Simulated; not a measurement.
# Ba3In2O6, r2SCAN: a self-consistent calculation at fixed positions

Program: an electronic-structure code (development build), plane waves with its own PAW datasets. The cell is a known structure type with other elements put in, at an estimated volume, with no exact symmetry. It was generated, and needn't be a real material.

## Input

Lengths are in Å, energies in eV and positions fractional. Keys for the starting density, mixing and convergence are left out.

```yaml
crystal:
  lattice:
    - [0.00139073, 4.21598155, -0.01377909]
    - [4.20481459, 0.00139073, -0.00693864]
    - [2.12108752, 2.14440235, -10.91766134]
  atoms:
    - { symbol: Ba, position: [0.488522, 0.494541, 0.004751] }
    - { symbol: Ba, position: [0.262032, 0.28534, 0.356409] }
    - { symbol: Ba, position: [0.636905, 0.690244, 0.636642] }
    - { symbol: In, position: [0.08056, 0.121049, 0.80854] }
    - { symbol: In, position: [0.922645, 0.893274, 0.197361] }
    - { symbol: O, position: [0.624758, 0.027353, 0.810571] }
    - { symbol: O, position: [0.039101, 0.543047, 0.836269] }
    - { symbol: O, position: [0.488425, 0.855839, 0.173364] }
    - { symbol: O, position: [0.929934, 0.389275, 0.17061] }
    - { symbol: O, position: [0.226857, 0.21204, 0.599788] }
    - { symbol: O, position: [0.857774, 0.822159, 0.4033] }
kpoints:
  mp_grid: { grid: [4, 4, 2], shift: [0.5, 0.0, 0.5] }
magnetization:
  spin_polarized: false
scf:
  occupations: { method: fermi_dirac }
  lower_state_search: "off"
hamiltonian:
  pseudopotentials: { kind: paw }
  xc: r2scan
basis:
  ecutwfc: 500
```

## Result

- Free energy: -32536.8940 eV per cell, -2957.8995 eV per atom (its zero depends on the PAW datasets)
- Energy extrapolated to zero smearing: -32536.8898 eV per cell
- Valence electrons: 92
- k-points at the start of the run: 16
- Spin: not polarised

Electrons near each atom are the smooth valence density's integral over a sphere (radii in Å: Ba 1.40, In 1.40, O 0.95). The spheres may overlap, only waves up to 11 Å⁻¹ are summed, and the values aren't ionic charges.

| Atom | Electrons |
|---|---|
| Ba 1 | 7.41 |
| Ba 2 | 7.42 |
| Ba 3 | 7.38 |
| In 4 | 11.96 |
| In 5 | 11.82 |
| O 6 | 5.71 |
| O 7 | 5.75 |
| O 8 | 5.73 |
| O 9 | 5.71 |
| O 10 | 5.58 |
| O 11 | 5.61 |

Long-wave Fourier components of the smooth valence density, as its integral over the cell times exp(-iG·r), in electrons:

| h k l | d, Å | Re | Im |
|---|---|---|---|
| 0 0 1 | 10.907 | 6.96 | -0.42 |
| 0 0 2 | 5.454 | -21.3 | -0.51 |
| 1 0 1 | 4.144 | 6.09 | 0.14 |
| 1 0 0 | 4.134 | 11.9 | 1.34 |
| 0 1 1 | 4.131 | 6.86 | -0.12 |
| 0 1 0 | 4.126 | 8.24 | -0.22 |
| 1 0 2 | 3.658 | -8.87 | 4.85 |
| 0 1 2 | 3.645 | -7.24 | 1.77 |
| 1 0 -1 | 3.637 | -5.41 | 4.60 |
| 0 0 3 | 3.636 | -19.2 | 0.12 |
| 0 1 -1 | 3.635 | -12.1 | 0.71 |
| 1 0 3 | 3.042 | -14.7 | -5.73 |
| 0 1 3 | 3.033 | -13.7 | -3.48 |
| 0 1 -2 | 3.023 | -16.5 | -1.56 |

This state isn't known to be the ground state.
